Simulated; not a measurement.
# PdB15N16, r2SCAN +U: a self-consistent calculation at fixed positions

Program: an electronic-structure code (development build), plane waves with its own PAW datasets. The cell is a crystal's, with a point defect. It was generated, and needn't be a real material.

## Input

Lengths are in Å, energies in eV and positions fractional. Keys for the starting density, mixing and convergence are left out.

```yaml
crystal:
  lattice:
    - [-3.63993787, 3.63993787, 3.63993787]
    - [3.63993787, -3.63993787, 3.63993787]
    - [3.63993787, 3.63993787, -3.63993787]
  atoms:
    - { symbol: Pd, position: [0.0, 0.0, 0.0], spin: 2.0 }
    - { symbol: B, position: [0.0, 0.25, 0.75] }
    - { symbol: B, position: [0.0, 0.5, 0.5] }
    - { symbol: B, position: [0.0, 0.75, 0.25] }
    - { symbol: B, position: [0.25, 0.0, 0.75] }
    - { symbol: B, position: [0.25, 0.25, 0.5] }
    - { symbol: B, position: [0.25, 0.5, 0.25] }
    - { symbol: B, position: [0.25, 0.75, 0.0] }
    - { symbol: B, position: [0.5, 0.0, 0.5] }
    - { symbol: B, position: [0.5, 0.25, 0.25] }
    - { symbol: B, position: [0.5, 0.5, 0.0] }
    - { symbol: B, position: [0.5, 0.75, 0.75] }
    - { symbol: B, position: [0.75, 0.0, 0.25] }
    - { symbol: B, position: [0.75, 0.25, 0.0] }
    - { symbol: B, position: [0.75, 0.5, 0.75] }
    - { symbol: B, position: [0.75, 0.75, 0.5] }
    - { symbol: "N", position: [0.25, 0.25, 0.25] }
    - { symbol: "N", position: [0.25, 0.5, 0.0] }
    - { symbol: "N", position: [0.25, 0.75, 0.75] }
    - { symbol: "N", position: [0.25, 0.0, 0.5] }
    - { symbol: "N", position: [0.5, 0.25, 0.0] }
    - { symbol: "N", position: [0.5, 0.5, 0.75] }
    - { symbol: "N", position: [0.5, 0.75, 0.5] }
    - { symbol: "N", position: [0.5, 0.0, 0.25] }
    - { symbol: "N", position: [0.75, 0.25, 0.75] }
    - { symbol: "N", position: [0.75, 0.5, 0.5] }
    - { symbol: "N", position: [0.75, 0.75, 0.25] }
    - { symbol: "N", position: [0.75, 0.0, 0.0] }
    - { symbol: "N", position: [0.0, 0.25, 0.5] }
    - { symbol: "N", position: [0.0, 0.5, 0.25] }
    - { symbol: "N", position: [0.0, 0.75, 0.0] }
    - { symbol: "N", position: [0.0, 0.0, 0.75] }
kpoints:
  mp_grid: { grid: [4, 4, 4], shift: [0.5, 0.5, 0.5] }
magnetization:
  spin_polarized: true
scf:
  occupations: { method: gaussian, width: 0.0132 }
hamiltonian:
  pseudopotentials: { kind: paw }
  xc: r2scan
  hubbard:
    projectors: all-electron-ortho-atomic
    sites: [{ species: Pd, l: d, u_eff: 4.99 }]
basis:
  ecutwfc: 500
total_charge: -1
```

## Result

- Free energy: -15489.2489 eV per cell, -484.0390 eV per atom (its zero depends on the PAW datasets)
- Energy extrapolated to zero smearing: -15489.2489 eV per cell
- Valence electrons: 144
- k-points at the start of the run: 32 (the crystal's symmetry wasn't imposed)
- Spin: collinear
- Total spin moment of the cell: about 2.0 μB

Electrons near each atom are the smooth valence density's integral over a sphere (radii in Å: Pd 1.40, B 1.15, N 1.02). The spheres may overlap, only waves up to 11 Å⁻¹ are summed, and the values aren't ionic charges. The spin moments are the program's own, from other spheres that don't overlap.

| Atom | Electrons | Spin moment, μB |
|---|---|---|
| Pd 1 | 22.08 | 0.44 |
| B 2 | 4.24 | 0.00 |
| B 3 | 4.22 | 0.01 |
| B 4 | 4.24 | 0.01 |
| B 5 | 4.24 | 0.01 |
| B 6 | 4.24 | 0.01 |
| B 7 | 4.24 | 0.00 |
| B 8 | 4.24 | 0.01 |
| B 9 | 4.22 | 0.01 |
| B 10 | 4.24 | 0.01 |
| B 11 | 4.22 | 0.01 |
| B 12 | 4.24 | 0.01 |
| B 13 | 4.24 | 0.01 |
| B 14 | 4.24 | 0.00 |
| B 15 | 4.24 | 0.01 |
| B 16 | 4.24 | 0.01 |
| N 17 | 6.10 | 0.13 |
| N 18 | 5.52 | 0.01 |
| N 19 | 5.52 | 0.02 |
| N 20 | 5.52 | 0.02 |
| N 21 | 5.52 | 0.01 |
| N 22 | 5.52 | 0.02 |
| N 23 | 5.52 | 0.01 |
| N 24 | 5.52 | 0.02 |
| N 25 | 5.52 | 0.01 |
| N 26 | 5.52 | 0.02 |
| N 27 | 5.52 | 0.02 |
| N 28 | 6.10 | 0.13 |
| N 29 | 5.52 | 0.01 |
| N 30 | 5.52 | 0.01 |
| N 31 | 6.14 | 0.03 |
| N 32 | 6.10 | 0.13 |

Eigenvalues of the Hubbard occupation matrices (spin up; spin down):

- Pd 1 4d: 0.90 0.91 0.91 0.97 0.97; 0.59 0.59 0.88 0.97 0.97

Long-wave Fourier components of the smooth valence density, as its integral over the cell times exp(-iG·r), in electrons:

| h k l | d, Å | Re | Im |
|---|---|---|---|
| 1 0 0 | 5.148 | 13.2 | 0.00 |
| 0 0 1 | 5.148 | 13.2 | 0.00 |
| 0 1 0 | 5.148 | 13.1 | -0.01 |
| 0 1 -1 | 5.148 | 13.1 | -0.01 |
| 1 0 -1 | 5.148 | 13.2 | 0.00 |
| 1 -1 0 | 5.148 | 13.1 | 0.01 |
| 1 1 -1 | 3.640 | 11.4 | -0.01 |
| 1 -1 1 | 3.640 | 11.4 | 0.01 |
| 1 -1 -1 | 3.640 | 11.4 | 0.01 |
| 1 0 1 | 2.972 | 10.3 | 0.09 |
| 1 1 0 | 2.972 | 10.2 | 0.10 |
| 0 1 1 | 2.972 | 10.2 | 0.10 |
| 0 1 -2 | 2.972 | 10.2 | 0.10 |
| 0 2 -1 | 2.972 | 10.1 | -0.11 |

This state isn't known to be the ground state.
